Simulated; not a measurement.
# HfNiSn, a composed functional: a self-consistent calculation at fixed positions

Program: an electronic-structure code (development build), plane waves with its own PAW datasets. The cell is strained, with displaced atoms. It was generated, and needn't be a real material.

## Input

Lengths are in Å, energies in eV and positions fractional. Keys for the starting density, mixing and convergence are left out.

```yaml
crystal:
  lattice:
    - [-0.172272, 3.246596, 3.049311]
    - [2.951154, 0.050223, 2.826817]
    - [3.091747, 3.164696, -0.090371]
  atoms:
    - { symbol: Hf, position: [0.005657, 0.989763, 0.937268] }
    - { symbol: Ni, position: [0.441713, 0.614157, 0.469603], spin: 2.0 }
    - { symbol: Sn, position: [0.254112, 0.309266, 0.238307] }
kpoints:
  mp_grid: { grid: [5, 5, 5], shift: [0, 0, 0] }
magnetization:
  spin_polarized: true
scf:
  occupations: { method: fermi_dirac }
hamiltonian:
  pseudopotentials: { kind: paw }
  xc:
    exchange: pbe
    correlation: pbe
    exx: { coeff: 0.497, omega: 0.105 }
basis:
  ecutwfc: 420
```

## Result

- Free energy: -27589.1634 eV per cell, -9196.3878 eV per atom (its zero depends on the PAW datasets)
- Energy extrapolated to zero smearing: -27589.1544 eV per cell
- Valence electrons: 58
- k-points at the start of the run: 63
- Spin: collinear
- Total spin moment of the cell: about 0.5 μB

Electrons near each atom are the smooth valence density's integral over a sphere (radii in Å: Hf 1.40, Ni 1.38, Sn 1.40). The spheres may overlap, only waves up to 11 Å⁻¹ are summed, and the values aren't ionic charges. The spin moments are the program's own, from other spheres that don't overlap.

| Atom | Electrons | Spin moment, μB |
|---|---|---|
| Hf 1 | 24.13 | -0.16 |
| Ni 2 | 17.69 | 0.98 |
| Sn 3 | 13.03 | -0.01 |

Long-wave Fourier components of the smooth valence density, as the integral over the cell of the density times exp(-iG·r), in electrons:

| h k l | d, Å | Re | Im |
|---|---|---|---|
| 1 0 0 | 3.751 | 5.46 | -15.8 |
| 0 0 1 | 3.622 | 3.99 | -4.81 |
| 1 1 1 | 3.474 | 5.88 | 18.8 |
| 0 1 0 | 3.397 | 4.44 | 2.36 |
| 1 0 1 | 3.178 | 20.1 | 13.3 |
| 0 1 1 | 3.095 | 19.6 | 3.39 |
| 1 1 0 | 2.970 | 22.3 | -1.01 |
| 1 0 -1 | 2.261 | 30.1 | -4.32 |
| 1 -1 0 | 2.225 | 24.3 | 10.8 |
| 2 1 1 | 2.217 | 29.4 | 5.45 |
| 1 1 2 | 2.210 | 26.4 | 8.77 |
| 0 1 -1 | 2.126 | 24.0 | -15.3 |
| 1 2 1 | 2.041 | 21.8 | -5.72 |
| 2 0 1 | 1.947 | 4.88 | 0.42 |

This state isn't known to be the ground state.
